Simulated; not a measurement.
# F4Cu4O4H4, a composed functional: a self-consistent calculation at fixed positions

Program: an electronic-structure code (development build), plane waves with its own PAW datasets. The cell is strained, with displaced atoms. It was generated, and needn't be a real material.

## Input

Lengths are in Å, energies in eV and positions fractional. Keys for the starting density, mixing and convergence are left out.

```yaml
crystal:
  lattice:
    - [5.331947, 0.000134, -0.004815]
    - [0.000162, 6.408823, 0.004769]
    - [-1.990182, 0.003446, 4.706025]
  atoms:
    - { symbol: F, position: [0.373681, 0.383159, 0.73805] }
    - { symbol: F, position: [0.133592, 0.888771, 0.255337] }
    - { symbol: F, position: [0.609996, 0.625363, 0.243211] }
    - { symbol: F, position: [0.867922, 0.120648, 0.737479] }
    - { symbol: Cu, position: [0.255678, 0.105332, 0.990577] }
    - { symbol: Cu, position: [0.220323, 0.600119, 0.004592] }
    - { symbol: Cu, position: [0.734286, 0.877643, 0.003842] }
    - { symbol: Cu, position: [0.761651, 0.369981, 0.996241] }
    - { symbol: O, position: [0.171742, 0.37285, 0.181069] }
    - { symbol: O, position: [0.331781, 0.875569, 0.821974] }
    - { symbol: O, position: [0.841937, 0.632215, 0.827736] }
    - { symbol: O, position: [0.660057, 0.131825, 0.188318] }
    - { symbol: H, position: [0.217028, 0.369334, 0.379019] }
    - { symbol: H, position: [0.302175, 0.87305, 0.600311] }
    - { symbol: H, position: [0.793679, 0.630221, 0.607636] }
    - { symbol: H, position: [0.703552, 0.14004, 0.374422] }
kpoints:
  mp_grid: { grid: [4, 3, 4], shift: [0.5, 0.5, 0.0] }
magnetization:
  spin_polarized: false
scf:
  occupations: { method: fermi_dirac, width: 0.0109 }
  lower_state_search: "off"
hamiltonian:
  pseudopotentials: { kind: paw }
  xc: { exchange: r2scan, correlation: pbe }
basis:
  ecutwfc: 500
```

## Result

- Free energy: -32095.8896 eV per cell, -2005.9931 eV per atom (its zero depends on the PAW datasets)
- Energy extrapolated to zero smearing: -32095.8872 eV per cell
- Valence electrons: 132
- k-points at the start of the run: 24
- Spin: not polarised

Electrons near each atom are the smooth valence density's integral over a sphere (radii in Å: F 0.96, Cu 1.40, O 0.95, H 0.66). The spheres may overlap, only waves up to 11 Å⁻¹ are summed, and the values aren't ionic charges.

| Atom | Electrons |
|---|---|
| F 1 | 6.73 |
| F 2 | 6.74 |
| F 3 | 6.73 |
| F 4 | 6.73 |
| Cu 5 | 18.95 |
| Cu 6 | 19.19 |
| Cu 7 | 18.72 |
| Cu 8 | 18.72 |
| O 9 | 5.96 |
| O 10 | 5.82 |
| O 11 | 5.85 |
| O 12 | 5.97 |
| H 13 | 1.12 |
| H 14 | 0.80 |
| H 15 | 0.85 |
| H 16 | 1.29 |

Long-wave Fourier components of the smooth valence density, as its integral over the cell times exp(-iG·r), in electrons:

| h k l | d, Å | Re | Im |
|---|---|---|---|
| 0 1 0 | 6.409 | 0.63 | -1.23 |
| 1 0 0 | 4.909 | 1.08 | -0.70 |
| 0 0 1 | 4.704 | 72.8 | 0.05 |
| 1 0 -1 | 4.349 | 2.12 | -0.66 |
| 1 1 0 | 3.898 | 0.61 | 0.99 |
| 1 -1 0 | 3.896 | 0.07 | 0.84 |
| 0 1 1 | 3.795 | 3.08 | 0.43 |
| 0 1 -1 | 3.790 | -3.79 | -0.28 |
| 1 -1 -1 | 3.600 | -8.59 | -0.34 |
| 1 1 -1 | 3.597 | -8.38 | 0.60 |
| 0 2 0 | 3.204 | 8.50 | 1.12 |
| 1 0 1 | 2.881 | 1.52 | 1.21 |
| 1 2 0 | 2.684 | -22.1 | -11.5 |
| 1 -2 0 | 2.683 | 24.0 | -7.22 |

This state isn't known to be the ground state.
